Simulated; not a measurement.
# I6GaRb2Bi, PBE: a self-consistent calculation at fixed positions

Program: an electronic-structure code (development build), plane waves with its own PAW datasets. The cell is a known structure type with other elements put in, then strained and with its atoms displaced. It was generated, and needn't be a real material.

## Input

Lengths are in Å, energies in eV and positions fractional. Keys for the starting density, mixing and convergence are left out.

```yaml
crystal:
  lattice:
    - [0.047994, 5.841736, 5.918993]
    - [5.918757, 0.002743, 5.964244]
    - [5.774083, 5.742313, 0.147417]
  atoms:
    - { symbol: I, position: [0.796519, 0.207588, 0.212649] }
    - { symbol: I, position: [0.235122, 0.75696, 0.240168] }
    - { symbol: I, position: [0.246814, 0.761018, 0.712285] }
    - { symbol: I, position: [0.781263, 0.222061, 0.788502] }
    - { symbol: I, position: [0.2236, 0.244869, 0.795088] }
    - { symbol: I, position: [0.780973, 0.76902, 0.225491] }
    - { symbol: Ga, position: [0.499959, 0.48468, 0.520916] }
    - { symbol: Rb, position: [0.227047, 0.23256, 0.248376] }
    - { symbol: Rb, position: [0.754851, 0.751973, 0.7239] }
    - { symbol: Bi, position: [0.973987, 0.020352, 0.027112] }
kpoints:
  mp_grid: { grid: [3, 3, 3], shift: [0.0, 0.0, 0.5] }
magnetization:
  spin_polarized: false
scf:
  occupations: { method: fermi_dirac, width: 0.1183 }
  lower_state_search: "off"
hamiltonian:
  pseudopotentials: { kind: paw }
  xc: pbe
basis:
  ecutwfc: 420
```

## Result

- Free energy: -67791.6733 eV per cell, -6779.1673 eV per atom (its zero depends on the PAW datasets)
- Energy extrapolated to zero smearing: -67791.6730 eV per cell
- Valence electrons: 148
- k-points at the start of the run: 14
- Spin: not polarised

Electrons near each atom are the smooth valence density's integral over a sphere (radii in Å: I 1.40, Ga 1.40, Rb 1.40, Bi 1.40). The spheres may overlap, only waves up to 11 Å⁻¹ are summed, and the values aren't ionic charges.

| Atom | Electrons |
|---|---|
| I 1 | 15.63 |
| I 2 | 15.19 |
| I 3 | 15.14 |
| I 4 | 15.30 |
| I 5 | 15.19 |
| I 6 | 15.21 |
| Ga 7 | 11.69 |
| Rb 8 | 7.43 |
| Rb 9 | 7.42 |
| Bi 10 | 13.65 |

Long-wave Fourier components of the smooth valence density, as its integral over the cell times exp(-iG·r), in electrons:

| h k l | d, Å | Re | Im |
|---|---|---|---|
| 1 1 1 | 6.802 | 6.89 | -1.94 |
| 0 1 0 | 6.799 | 12.5 | -1.92 |
| 1 0 0 | 6.730 | 16.5 | 0.97 |
| 0 0 1 | 6.578 | 10.7 | -1.45 |
| 1 1 0 | 5.865 | 40.2 | 1.04 |
| 0 1 1 | 5.819 | 40.2 | -19.1 |
| 1 0 1 | 5.789 | 39.9 | 0.90 |
| 1 2 1 | 4.201 | 7.83 | -2.65 |
| 2 1 1 | 4.158 | 8.23 | 10.7 |
| 1 -1 0 | 4.140 | 8.95 | 11.2 |
| 0 1 -1 | 4.084 | 7.80 | -5.33 |
| 1 1 2 | 4.070 | 8.76 | -12.9 |
| 1 0 -1 | 4.064 | 9.75 | 13.1 |
| 2 2 1 | 3.575 | 0.52 | 0.10 |

This state isn't known to be the ground state.
